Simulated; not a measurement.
# H2BaGa2, PBEsol with spin-orbit coupling: a self-consistent calculation at fixed positions

Program: an electronic-structure code (development build), plane waves with its own PAW datasets. The cell is strained, with displaced atoms. It was generated, and needn't be a real material.

## Input

Lengths are in Å, energies in eV and positions fractional. Keys for the starting density, mixing and convergence are left out.

```yaml
crystal:
  lattice:
    - [2.154495, 4.031621, 0.091434]
    - [-2.278191, 4.103037, -0.038423]
    - [0.140482, 0.03311, 5.227884]
  atoms:
    - { symbol: H, position: [0.370952, 0.296918, 0.08418] }
    - { symbol: H, position: [0.678539, 0.617012, 0.939119] }
    - { symbol: Ba, position: [0.022872, 0.957247, 0.960995] }
    - { symbol: Ga, position: [0.390584, 0.319436, 0.454217] }
    - { symbol: Ga, position: [0.67522, 0.6017, 0.492082] }
kpoints:
  mp_grid: { grid: [5, 5, 4], shift: [0.0, 0.0, 0.5] }
magnetization:
  noncollinear: true
  spin_orbit: true
scf:
  occupations: { method: gaussian, width: 0.0566 }
hamiltonian:
  pseudopotentials: { kind: paw_fr }
  xc: pbesol
basis:
  ecutwfc: 420
```

## Result

- Free energy: -13386.2999 eV per cell, -2677.2600 eV per atom (its zero depends on the PAW datasets)
- Energy extrapolated to zero smearing: -13386.2988 eV per cell
- Valence electrons: 38
- k-points at the start of the run: 50
- Spin: spinor wavefunctions, with every site's spin moment under 0.01 μB

Electrons near each atom are the smooth valence density's integral over a sphere (radii in Å: H 0.66, Ba 1.40, Ga 1.40). The spheres may overlap, only waves up to 11 Å⁻¹ are summed, and the values aren't ionic charges.

| Atom | Electrons |
|---|---|
| H 1 | 0.60 |
| H 2 | 0.59 |
| Ba 3 | 7.37 |
| Ga 4 | 12.00 |
| Ga 5 | 11.92 |

Long-wave Fourier components of the smooth valence density, as its integral over the cell times exp(-iG·r), in electrons:

| h k l | d, Å | Re | Im |
|---|---|---|---|
| 0 0 1 | 5.221 | -14.0 | -2.25 |
| 1 1 0 | 4.066 | 0.20 | 0.40 |
| 0 1 0 | 3.940 | -8.60 | -2.07 |
| 1 0 0 | 3.836 | -8.55 | 2.07 |
| 1 1 1 | 3.230 | 9.67 | 2.62 |
| 0 1 -1 | 3.213 | 17.2 | 1.14 |
| 1 1 -1 | 3.186 | 4.36 | -0.91 |
| 1 0 1 | 3.177 | 12.4 | 0.34 |
| 0 1 1 | 3.082 | 10.9 | 5.52 |
| 1 0 -1 | 3.013 | 15.0 | -6.00 |
| 0 0 2 | 2.611 | 18.5 | 6.47 |
| 1 2 0 | 2.345 | 15.9 | 5.02 |
| 2 1 0 | 2.279 | 16.0 | -2.30 |
| 0 1 -2 | 2.221 | -9.99 | 0.90 |

This state isn't known to be the ground state.
